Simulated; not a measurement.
# Ce4Pd4Br2, PBE: a self-consistent calculation at fixed positions

Program: an electronic-structure code (development build), plane waves with its own PAW datasets. The cell is a known structure type with other elements put in, then strained and with its atoms displaced. It was generated, and needn't be a real material.

## Input

Lengths are in Å, energies in eV and positions fractional. Keys for the starting density, mixing and convergence are left out.

```yaml
crystal:
  lattice:
    - [7.93202, -0.043488, -0.144254]
    - [-0.043488, 8.056999, 0.071404]
    - [-0.070506, 0.0349, 3.833146]
  atoms:
    - { symbol: Ce, position: [0.180351, 0.681565, 0.508305] }
    - { symbol: Ce, position: [0.325459, 0.173045, 0.502781] }
    - { symbol: Ce, position: [0.816448, 0.320172, 0.508627] }
    - { symbol: Ce, position: [0.678855, 0.823739, 0.509402] }
    - { symbol: Pd, position: [0.38379, 0.870929, 0.025699] }
    - { symbol: Pd, position: [0.147982, 0.369722, 0.012757] }
    - { symbol: Pd, position: [0.618322, 0.135156, 0.995338] }
    - { symbol: Pd, position: [0.874749, 0.618366, 0.971718] }
    - { symbol: Br, position: [0.986057, 0.01071, 0.997087] }
    - { symbol: Br, position: [0.497033, 0.499783, 0.010522] }
kpoints:
  mp_grid: { grid: [3, 3, 5], shift: [0.0, 0.0, 0.5] }
magnetization:
  spin_polarized: false
scf:
  occupations: { method: fermi_dirac }
  lower_state_search: "off"
hamiltonian:
  pseudopotentials: { kind: paw }
  xc: pbe
basis:
  ecutwfc: 420
```

## Result

- Free energy: -59767.5558 eV per cell, -5976.7556 eV per atom (its zero depends on the PAW datasets)
- Energy extrapolated to zero smearing: -59767.0207 eV per cell
- Valence electrons: 134
- k-points at the start of the run: 23
- Spin: not polarised

Electrons near each atom are the smooth valence density's integral over a sphere (radii in Å: Ce 1.40, Pd 1.40, Br 1.40). The spheres may overlap, only waves up to 11 Å⁻¹ are summed, and the values aren't ionic charges.

| Atom | Electrons |
|---|---|
| Ce 1 | 9.32 |
| Ce 2 | 9.36 |
| Ce 3 | 9.33 |
| Ce 4 | 9.33 |
| Pd 5 | 17.35 |
| Pd 6 | 17.30 |
| Pd 7 | 17.36 |
| Pd 8 | 17.30 |
| Br 9 | 6.04 |
| Br 10 | 6.04 |

Long-wave Fourier components of the smooth valence density, as its integral over the cell times exp(-iG·r), in electrons:

| h k l | d, Å | Re | Im |
|---|---|---|---|
| 0 1 0 | 8.056 | -0.49 | -1.62 |
| 1 0 0 | 7.928 | -3.62 | -0.78 |
| 1 -1 0 | 5.680 | -26.0 | -0.24 |
| 1 1 0 | 5.621 | -27.2 | 1.40 |
| 0 2 0 | 4.028 | -10.5 | -0.51 |
| 2 0 0 | 3.964 | -9.85 | 1.49 |
| 0 0 1 | 3.831 | 37.0 | 0.52 |
| 1 -2 0 | 3.606 | -18.9 | 2.86 |
| 1 2 0 | 3.576 | 22.6 | -1.08 |
| 2 -1 0 | 3.571 | 25.4 | -2.57 |
| 2 1 0 | 3.542 | -16.8 | 2.54 |
| 1 0 -1 | 3.499 | 2.43 | -3.62 |
| 0 1 1 | 3.483 | -1.94 | -3.48 |
| 0 1 -1 | 3.436 | -0.50 | 0.37 |

This state isn't known to be the ground state.
